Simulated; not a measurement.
# Sb3CuHf2, a composed functional: a self-consistent calculation at fixed positions

Program: an electronic-structure code (development build), plane waves with its own PAW datasets. The cell is strained, with displaced atoms. It was generated, and needn't be a real material.

## Input

Lengths are in Å, energies in eV and positions fractional. Keys for the starting density, mixing and convergence are left out.

```yaml
crystal:
  lattice:
    - [3.912482, 0.020729, 0.006152]
    - [0.020729, 3.877924, 0.009728]
    - [0.013483, 0.02132, 8.453188]
  atoms:
    - { symbol: Sb, position: [0.53978, 0.440059, 0.015221] }
    - { symbol: Cu, position: [0.988646, 0.05392, 0.998544] }
    - { symbol: Hf, position: [0.969452, 0.520646, 0.727906] }
    - { symbol: Hf, position: [0.532883, 0.024751, 0.265549] }
    - { symbol: Sb, position: [0.912388, 0.519358, 0.399967] }
    - { symbol: Sb, position: [0.466263, 0.070407, 0.666856] }
kpoints:
  mp_grid: { grid: [5, 5, 2], shift: [0.5, 0.0, 0.0] }
magnetization:
  spin_polarized: false
scf:
  occupations: { method: fermi_dirac }
  lower_state_search: "off"
hamiltonian:
  pseudopotentials: { kind: paw }
  xc: { exchange: r2scan, correlation: pbesol }
basis:
  ecutwfc: 500
```

## Result

- Free energy: -57651.5756 eV per cell, -9608.5959 eV per atom (its zero depends on the PAW datasets)
- Energy extrapolated to zero smearing: -57651.5265 eV per cell
- Valence electrons: 116
- k-points at the start of the run: 26
- Spin: not polarised

Electrons near each atom are the smooth valence density's integral over a sphere (radii in Å: Sb 1.40, Cu 1.40, Hf 1.40). The spheres may overlap, only waves up to 11 Å⁻¹ are summed, and the values aren't ionic charges.

| Atom | Electrons |
|---|---|
| Sb 1 | 13.44 |
| Cu 2 | 18.74 |
| Hf 3 | 24.11 |
| Hf 4 | 24.03 |
| Sb 5 | 13.41 |
| Sb 6 | 13.41 |

Long-wave Fourier components of the smooth valence density, as its integral over the cell times exp(-iG·r), in electrons:

| h k l | d, Å | Re | Im |
|---|---|---|---|
| 0 0 1 | 8.453 | 8.18 | 2.57 |
| 0 0 2 | 4.226 | -15.1 | -2.58 |
| 1 0 0 | 3.912 | 4.44 | 15.2 |
| 0 1 0 | 3.878 | 4.08 | -13.1 |
| 1 0 1 | 3.555 | 8.44 | 24.2 |
| 1 0 -1 | 3.546 | -2.60 | -25.2 |
| 0 1 1 | 3.531 | 8.53 | -30.5 |
| 0 1 -1 | 3.518 | 11.0 | 14.9 |
| 1 0 2 | 2.876 | 7.52 | 7.25 |
| 1 0 -2 | 2.867 | 18.2 | -9.48 |
| 0 1 2 | 2.865 | -4.74 | -10.4 |
| 0 1 -2 | 2.850 | 2.55 | 0.06 |
| 0 0 3 | 2.818 | 44.9 | -9.37 |
| 1 1 0 | 2.769 | -25.5 | 0.54 |

This state isn't known to be the ground state.
